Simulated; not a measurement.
# S6PtY, LDA: a self-consistent calculation at fixed positions

Program: an electronic-structure code (development build), plane waves with its own PAW datasets. The cell is a crystal's, with a point defect. It was generated, and needn't be a real material.

## Input

Lengths are in Å, energies in eV and positions fractional. Keys for the starting density, mixing and convergence are left out.

```yaml
crystal:
  lattice:
    - [5.859209, -0.077071, -0.003369]
    - [-2.99635, 5.074809, -0.035885]
    - [-2.955061, 1.675977, 5.591705]
  atoms:
    - { symbol: S, position: [0.276849, 0.136795, 0.783218] }
    - { symbol: Pt, position: [0.913416, 0.368799, 0.79105] }
    - { symbol: S, position: [0.652295, 0.7594, 0.804686] }
    - { symbol: S, position: [0.746851, 0.92665, 0.193419] }
    - { symbol: S, position: [0.104693, 0.609726, 0.22198] }
    - { symbol: S, position: [0.381433, 0.264719, 0.206461] }
    - { symbol: "Y", position: [0.489856, 0.510692, 0.489179] }
    - { symbol: S, position: [0.990891, 0.014213, 0.990376] }
kpoints:
  mp_grid: { grid: [4, 4, 3], shift: [0.0, 0.5, 0.0] }
magnetization:
  spin_polarized: false
scf:
  occupations: { method: gaussian, width: 0.0177 }
  lower_state_search: "off"
hamiltonian:
  pseudopotentials: { kind: paw }
  xc: lda
basis:
  ecutwfc: 420
```

## Result

- Free energy: -21203.4389 eV per cell, -2650.4299 eV per atom (its zero depends on the PAW datasets)
- Energy extrapolated to zero smearing: -21203.4383 eV per cell
- Valence electrons: 65
- k-points at the start of the run: 24
- Spin: not polarised

Electrons near each atom are the smooth valence density's integral over a sphere (radii in Å: S 1.32, Pt 1.40, Y 1.40). The spheres may overlap, only waves up to 11 Å⁻¹ are summed, and the values aren't ionic charges.

| Atom | Electrons |
|---|---|
| S 1 | 5.27 |
| Pt 2 | 17.06 |
| S 3 | 5.41 |
| S 4 | 5.31 |
| S 5 | 5.24 |
| S 6 | 5.26 |
| Y 7 | 9.48 |
| S 8 | 6.38 |

Long-wave Fourier components of the smooth valence density, as its integral over the cell times exp(-iG·r), in electrons:

| h k l | d, Å | Re | Im |
|---|---|---|---|
| 0 0 1 | 5.602 | 6.23 | 9.96 |
| 1 -1 -1 | 4.891 | -2.47 | 9.90 |
| 0 1 0 | 4.843 | -10.5 | -9.23 |
| 1 0 0 | 4.787 | 5.63 | 5.23 |
| 1 -1 0 | 4.386 | 4.06 | 5.68 |
| 1 0 -1 | 4.317 | 20.4 | -6.07 |
| 0 1 1 | 4.291 | 19.3 | -8.16 |
| 0 1 -1 | 3.250 | -0.76 | 2.63 |
| 1 -1 -2 | 3.239 | 15.8 | 1.87 |
| 1 0 1 | 3.205 | 3.74 | 10.3 |
| 1 -2 -1 | 2.946 | -4.71 | -4.04 |
| 2 -1 -1 | 2.929 | -3.70 | 8.66 |
| 1 1 0 | 2.880 | -1.73 | -6.46 |
| 1 -1 1 | 2.818 | -5.86 | -6.02 |

This state isn't known to be the ground state.
